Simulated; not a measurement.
# HfF6Rb2, r2SCAN: a self-consistent calculation at fixed positions

Program: an electronic-structure code (development build), plane waves with its own PAW datasets. The cell matches entry 1534288 of the Crystallography Open Database, at 0.983 times its volume per atom.

## Input

Lengths are in Å, energies in eV and positions fractional. Keys for the starting density, mixing and convergence are left out.

```yaml
crystal:
  lattice:
    - [6.098055, 0.0, 0.0]
    - [-3.049028, 5.281071, 0.0]
    - [0.0, 0.0, 4.786785]
  atoms:
    - { symbol: Hf, position: [0.0, 0.0, 0.0] }
    - { symbol: F, position: [0.167, 0.833, 0.206] }
    - { symbol: F, position: [0.167, 0.334, 0.206] }
    - { symbol: F, position: [0.666, 0.833, 0.206] }
    - { symbol: F, position: [0.833, 0.167, 0.794] }
    - { symbol: F, position: [0.334, 0.167, 0.794] }
    - { symbol: F, position: [0.833, 0.666, 0.794] }
    - { symbol: Rb, position: [0.3333, 0.6667, 0.691] }
    - { symbol: Rb, position: [0.6667, 0.3333, 0.309] }
kpoints:
  mp_grid: { grid: [4, 4, 4], shift: [0.0, 0.0, 0.5] }
magnetization:
  spin_polarized: false
scf:
  occupations: { method: fermi_dirac, width: 0.0498 }
  lower_state_search: "off"
hamiltonian:
  pseudopotentials: { kind: paw }
  xc: r2scan
basis:
  ecutwfc: 500
```

## Result

- Free energy: -27163.2072 eV per cell, -3018.1341 eV per atom (its zero depends on the PAW datasets)
- Energy extrapolated to zero smearing: -27163.2072 eV per cell
- Valence electrons: 86
- k-points at the start of the run: 20
- Spin: not polarised

Electrons near each atom are the smooth valence density's integral over a sphere (radii in Å: Hf 1.40, F 0.96, Rb 1.40). The spheres may overlap, only waves up to 11 Å⁻¹ are summed, and the values aren't ionic charges.

| Atom | Electrons |
|---|---|
| Hf 1 | 24.39 |
| F 2 | 6.76 |
| F 3 | 6.76 |
| F 4 | 6.76 |
| F 5 | 6.76 |
| F 6 | 6.76 |
| F 7 | 6.76 |
| Rb 8 | 7.46 |
| Rb 9 | 7.46 |

Long-wave Fourier components of the smooth valence density, as its integral over the cell times exp(-iG·r), in electrons:

| h k l | d, Å | Re | Im |
|---|---|---|---|
| 1 -1 0 | 5.281 | 21.7 | 0.00 |
| 0 1 0 | 5.281 | 21.8 | 0.00 |
| 1 0 0 | 5.281 | 21.8 | 0.00 |
| 0 0 1 | 4.787 | 27.4 | 0.00 |
| 1 -1 1 | 3.547 | 24.3 | 0.00 |
| 1 -1 -1 | 3.547 | 20.5 | 0.00 |
| 0 1 1 | 3.547 | 24.3 | 0.00 |
| 0 1 -1 | 3.547 | 20.5 | 0.00 |
| 1 0 1 | 3.547 | 20.5 | 0.00 |
| 1 0 -1 | 3.547 | 24.3 | 0.00 |
| 1 -2 0 | 3.049 | 14.8 | 0.00 |
| 2 -1 0 | 3.049 | 14.8 | 0.00 |
| 1 1 0 | 3.049 | 14.8 | 0.00 |
| 2 -2 0 | 2.640 | -3.05 | 0.00 |

This state isn't known to be the ground state.
